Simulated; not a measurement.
# Nd4H8, PBE: a self-consistent calculation at fixed positions

Program: an electronic-structure code (development build), plane waves with its own PAW datasets. The cell is disordered. It was generated, and needn't be a real material.

## Input

Lengths are in Å, energies in eV and positions fractional. Keys for the starting density, mixing and convergence are left out.

```yaml
crystal:
  lattice:
    - [5.801326, 0.221011, -0.325758]
    - [-1.692997, 5.264602, 0.642837]
    - [-0.370058, -0.791441, 5.736587]
  atoms:
    - { symbol: Nd, position: [0.016607, 0.17134, 0.098857] }
    - { symbol: Nd, position: [0.610408, 0.175443, 0.600379] }
    - { symbol: Nd, position: [0.063914, 0.701628, 0.486802] }
    - { symbol: Nd, position: [0.410375, 0.757542, 0.029846] }
    - { symbol: H, position: [0.766639, 0.432122, 0.178435] }
    - { symbol: H, position: [0.423404, 0.151679, 0.205222] }
    - { symbol: H, position: [0.759985, 0.615853, 0.998252] }
    - { symbol: H, position: [0.188131, 0.144847, 0.5631] }
    - { symbol: H, position: [0.012652, 0.136921, 0.686344] }
    - { symbol: H, position: [0.585696, 0.234832, 0.016391] }
    - { symbol: H, position: [0.529769, 0.391188, 0.253477] }
    - { symbol: H, position: [0.594942, 0.706772, 0.479518] }
kpoints:
  mp_grid: { grid: [3, 4, 3], shift: [0.0, 0.5, 0.0] }
magnetization:
  spin_polarized: false
scf:
  occupations: { method: fermi_dirac, width: 0.0114 }
  lower_state_search: "off"
hamiltonian:
  pseudopotentials: { kind: paw }
  xc: pbe
basis:
  ecutwfc: 420
```

## Result

- Free energy: -29440.4787 eV per cell, -2453.3732 eV per atom (its zero depends on the PAW datasets)
- Energy extrapolated to zero smearing: -29440.4575 eV per cell
- Valence electrons: 64
- k-points at the start of the run: 18
- Spin: not polarised

Electrons near each atom are the smooth valence density's integral over a sphere (radii in Å: Nd 1.40, H 0.66). The spheres may overlap, only waves up to 11 Å⁻¹ are summed, and the values aren't ionic charges.

| Atom | Electrons |
|---|---|
| Nd 1 | 11.54 |
| Nd 2 | 11.53 |
| Nd 3 | 11.54 |
| Nd 4 | 11.56 |
| H 5 | 0.58 |
| H 6 | 0.62 |
| H 7 | 0.56 |
| H 8 | 0.60 |
| H 9 | 0.61 |
| H 10 | 0.59 |
| H 11 | 0.58 |
| H 12 | 0.56 |

Long-wave Fourier components of the smooth valence density, as its integral over the cell times exp(-iG·r), in electrons:

| h k l | d, Å | Re | Im |
|---|---|---|---|
| 0 0 1 | 5.755 | 0.23 | -4.52 |
| 1 0 0 | 5.546 | 1.41 | -2.57 |
| 0 1 0 | 5.352 | 6.64 | -0.56 |
| 1 -1 0 | 4.524 | -13.1 | 2.03 |
| 1 0 -1 | 4.276 | 0.78 | 1.32 |
| 0 1 -1 | 3.981 | 0.16 | -1.88 |
| 0 1 1 | 3.860 | 3.76 | 1.42 |
| 1 0 1 | 3.761 | -7.20 | -9.87 |
| 1 -1 -1 | 3.700 | 4.54 | 23.8 |
| 1 -1 1 | 3.429 | 11.8 | 12.7 |
| 1 1 0 | 3.410 | 8.68 | -0.65 |
| 1 1 -1 | 3.069 | 10.8 | -20.0 |
| 0 0 2 | 2.877 | 16.0 | -14.6 |
| 1 1 1 | 2.815 | -3.36 | -20.1 |

This state isn't known to be the ground state.
